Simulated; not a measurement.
# Sn2Pt, r2SCAN: a self-consistent calculation at fixed positions

Program: an electronic-structure code (development build), plane waves with its own PAW datasets. The cell is a slab in vacuum. It was generated, and needn't be a real material.

## Input

Lengths are in Å, energies in eV and positions fractional. Keys for the starting density, mixing and convergence are left out.

```yaml
crystal:
  lattice:
    - [4.463318, 0.0, 0.0]
    - [0.081989, -4.330495, 0.0]
    - [0.0, 0.0, 18.95603876]
  atoms:
    - { symbol: Sn, position: [0.137922, 0.358389, 0.46596984] }
    - { symbol: Sn, position: [0.636001, 0.910511, 0.44840592] }
    - { symbol: Pt, position: [0.587405, 0.40309, 0.55159408] }
kpoints:
  mp_grid: { grid: [4, 4, 1], shift: [0.5, 0.5, 0.0] }
magnetization:
  spin_polarized: false
scf:
  occupations: { method: fermi_dirac }
  lower_state_search: "off"
hamiltonian:
  pseudopotentials: { kind: paw }
  xc: r2scan
efield:
  axis: 3
  dipole_correction: true
basis:
  ecutwfc: 500
```

## Result

- Free energy: -24611.9752 eV per cell, -8203.9917 eV per atom (its zero depends on the PAW datasets)
- Energy extrapolated to zero smearing: -24611.9420 eV per cell
- Valence electrons: 46
- k-points at the start of the run: 8
- Spin: not polarised

Electrons near each atom are the smooth valence density's integral over a sphere (radii in Å: Sn 1.40, Pt 1.40). The spheres may overlap, only waves up to 11 Å⁻¹ are summed, and the values aren't ionic charges.

| Atom | Electrons |
|---|---|
| Sn 1 | 12.20 |
| Sn 2 | 12.11 |
| Pt 3 | 16.85 |

Long-wave Fourier components of the smooth valence density, as its integral over the cell times exp(-iG·r), in electrons:

| h k l | d, Å | Re | Im |
|---|---|---|---|
| 0 0 1 | 18.956 | -43.3 | -1.64 |
| 0 0 2 | 9.478 | 35.9 | 3.02 |
| 0 0 3 | 6.319 | -25.5 | -4.02 |
| 0 0 4 | 4.739 | 14.1 | 4.67 |
| 1 0 0 | 4.463 | -12.2 | 7.28 |
| 1 0 1 | 4.344 | 9.76 | -9.64 |
| 1 0 -1 | 4.344 | 12.7 | -3.55 |
| 0 1 0 | 4.330 | -9.18 | -10.6 |
| 0 1 1 | 4.222 | 11.4 | 5.15 |
| 0 1 -1 | 4.222 | 6.25 | 15.1 |
| 1 0 2 | 4.037 | -5.76 | 10.4 |
| 1 0 -2 | 4.037 | -11.4 | -0.94 |
| 0 1 2 | 3.939 | -12.3 | 0.11 |
| 0 1 -2 | 3.939 | -3.16 | -17.9 |

This state isn't known to be the ground state.
